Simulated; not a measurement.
# Rh3Sc, a composed functional: a self-consistent calculation at fixed positions

Program: an electronic-structure code (development build), plane waves with its own PAW datasets. The cell matches entry 2310176 of the Crystallography Open Database, at 1.040 times its volume per atom.

## Input

Lengths are in Å, energies in eV and positions fractional. Keys for the starting density, mixing and convergence are left out.

```yaml
crystal:
  lattice:
    - [3.95085959, 0.0, 0.0]
    - [0.0, 3.95085959, 0.0]
    - [0.0, 0.0, 3.95085959]
  atoms:
    - { symbol: Rh, position: [0.0, 0.5, 0.5], spin: 1.0 }
    - { symbol: Rh, position: [0.5, 0.0, 0.5], spin: 1.0 }
    - { symbol: Rh, position: [0.5, 0.5, 0.0], spin: 1.0 }
    - { symbol: Sc, position: [0.0, 0.0, 0.0], spin: 0.0 }
kpoints:
  mp_grid: { grid: [5, 5, 5], shift: [0, 0, 0] }
magnetization:
  spin_polarized: true
scf:
  occupations: { method: gaussian, width: 0.0197 }
hamiltonian:
  pseudopotentials: { kind: paw }
  xc: { exchange: pbe, correlation: pbe, exx: { coeff: 0.204 } }
basis:
  ecutwfc: 420
```

## Result

- Free energy: -21350.4834 eV per cell, -5337.6209 eV per atom (its zero depends on the PAW datasets)
- Energy extrapolated to zero smearing: -21350.4831 eV per cell
- Valence electrons: 62
- k-points at the start of the run: 10
- Spin: collinear
- Total spin moment of the cell: about 0.1 μB

Electrons near each atom are the smooth valence density's integral over a sphere (radii in Å: Rh 1.40, Sc 1.40). The spheres may overlap, only waves up to 11 Å⁻¹ are summed, and the values aren't ionic charges. The spin moments are the program's own, from other spheres that don't overlap.

| Atom | Electrons | Spin moment, μB |
|---|---|---|
| Rh 1 | 16.32 | 0.02 |
| Rh 2 | 16.32 | 0.02 |
| Rh 3 | 16.32 | 0.02 |
| Sc 4 | 9.72 | 0.00 |

Long-wave Fourier components of the smooth valence density, as its integral over the cell times exp(-iG·r), in electrons:

| h k l | d, Å | Re | Im |
|---|---|---|---|
| 0 0 1 | 3.951 | -5.22 | 0.00 |
| 0 1 0 | 3.951 | -5.22 | 0.00 |
| 1 0 0 | 3.951 | -5.22 | 0.00 |
| 0 1 1 | 2.794 | -4.17 | 0.00 |
| 0 1 -1 | 2.794 | -4.17 | 0.00 |
| 1 0 1 | 2.794 | -4.17 | 0.00 |
| 1 0 -1 | 2.794 | -4.17 | 0.00 |
| 1 1 0 | 2.794 | -4.17 | 0.00 |
| 1 -1 0 | 2.794 | -4.17 | 0.00 |
| 1 1 1 | 2.281 | 28.7 | 0.00 |
| 1 1 -1 | 2.281 | 28.7 | 0.00 |
| 1 -1 1 | 2.281 | 28.7 | 0.00 |
| 1 -1 -1 | 2.281 | 28.7 | 0.00 |
| 0 0 2 | 1.975 | 23.6 | 0.00 |

This state isn't known to be the ground state.
